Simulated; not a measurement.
# Ca2W2O8, a composed functional: a self-consistent calculation at fixed positions

Program: an electronic-structure code (development build), plane waves with its own PAW datasets. The cell is strained, with displaced atoms. It was generated, and needn't be a real material.

## Input

Lengths are in Å, energies in eV and positions fractional. Keys for the starting density, mixing and convergence are left out.

```yaml
crystal:
  lattice:
    - [-0.075428, 5.181734, 0.005515]
    - [5.481073, -0.075428, 0.067332]
    - [2.629789, 2.547171, -5.778281]
  atoms:
    - { symbol: Ca, position: [0.894913, 0.631933, 0.752431] }
    - { symbol: Ca, position: [0.115499, 0.396281, 0.244464] }
    - { symbol: W, position: [0.370125, 0.137753, 0.746427] }
    - { symbol: W, position: [0.631726, 0.885264, 0.252673] }
    - { symbol: O, position: [0.215396, 0.358072, 0.5916] }
    - { symbol: O, position: [0.859917, 0.20194, 0.075604] }
    - { symbol: O, position: [0.701862, 0.069971, 0.574752] }
    - { symbol: O, position: [0.557506, 0.710691, 0.089386] }
    - { symbol: O, position: [0.775163, 0.64178, 0.415485] }
    - { symbol: O, position: [0.120015, 0.803642, 0.923269] }
    - { symbol: O, position: [0.302033, 0.934598, 0.418658] }
    - { symbol: O, position: [0.442357, 0.283987, 0.919329] }
kpoints:
  mp_grid: { grid: [4, 4, 3], shift: [0.5, 0.0, 0.0] }
magnetization:
  spin_polarized: false
scf:
  occupations: { method: methfessel_paxton, width: 0.0988 }
  lower_state_search: "off"
hamiltonian:
  pseudopotentials: { kind: paw }
  xc: { exchange: { rpw86: 0.11, rpbe: 0.89 }, correlation: pbe }
basis:
  ecutwfc: 420
```

## Result

- Free energy: -29022.9136 eV per cell, -2418.5761 eV per atom (its zero depends on the PAW datasets)
- Energy extrapolated to zero smearing: -29022.9136 eV per cell
- Valence electrons: 96
- k-points at the start of the run: 24
- Spin: not polarised

Electrons near each atom are the smooth valence density's integral over a sphere (radii in Å: Ca 1.40, W 1.40, O 0.95). The spheres may overlap, only waves up to 11 Å⁻¹ are summed, and the values aren't ionic charges.

| Atom | Electrons |
|---|---|
| Ca 1 | 8.42 |
| Ca 2 | 8.39 |
| W 3 | 13.85 |
| W 4 | 13.99 |
| O 5 | 5.86 |
| O 6 | 5.81 |
| O 7 | 5.74 |
| O 8 | 5.74 |
| O 9 | 5.81 |
| O 10 | 5.73 |
| O 11 | 5.81 |
| O 12 | 5.78 |

Long-wave Fourier components of the smooth valence density, as its integral over the cell times exp(-iG·r), in electrons:

| h k l | d, Å | Re | Im |
|---|---|---|---|
| 0 0 1 | 5.813 | 0.19 | -0.23 |
| 0 1 0 | 5.004 | 7.49 | -0.23 |
| 0 1 1 | 4.909 | 9.20 | -0.41 |
| 1 0 0 | 4.736 | -6.47 | 0.30 |
| 1 0 1 | 4.727 | 11.4 | 1.04 |
| 1 -1 0 | 3.818 | -0.51 | -0.36 |
| 1 1 1 | 3.712 | -0.84 | 0.49 |
| 1 -1 1 | 3.214 | 28.6 | 1.45 |
| 0 1 -1 | 3.202 | -11.3 | -0.01 |
| 1 -1 -1 | 3.169 | -26.5 | -2.31 |
| 1 1 0 | 3.155 | -26.4 | 2.66 |
| 0 1 2 | 3.127 | -8.88 | 0.40 |
| 1 0 -1 | 3.107 | -9.23 | -0.92 |
| 1 1 2 | 3.102 | 27.6 | -1.72 |

This state isn't known to be the ground state.
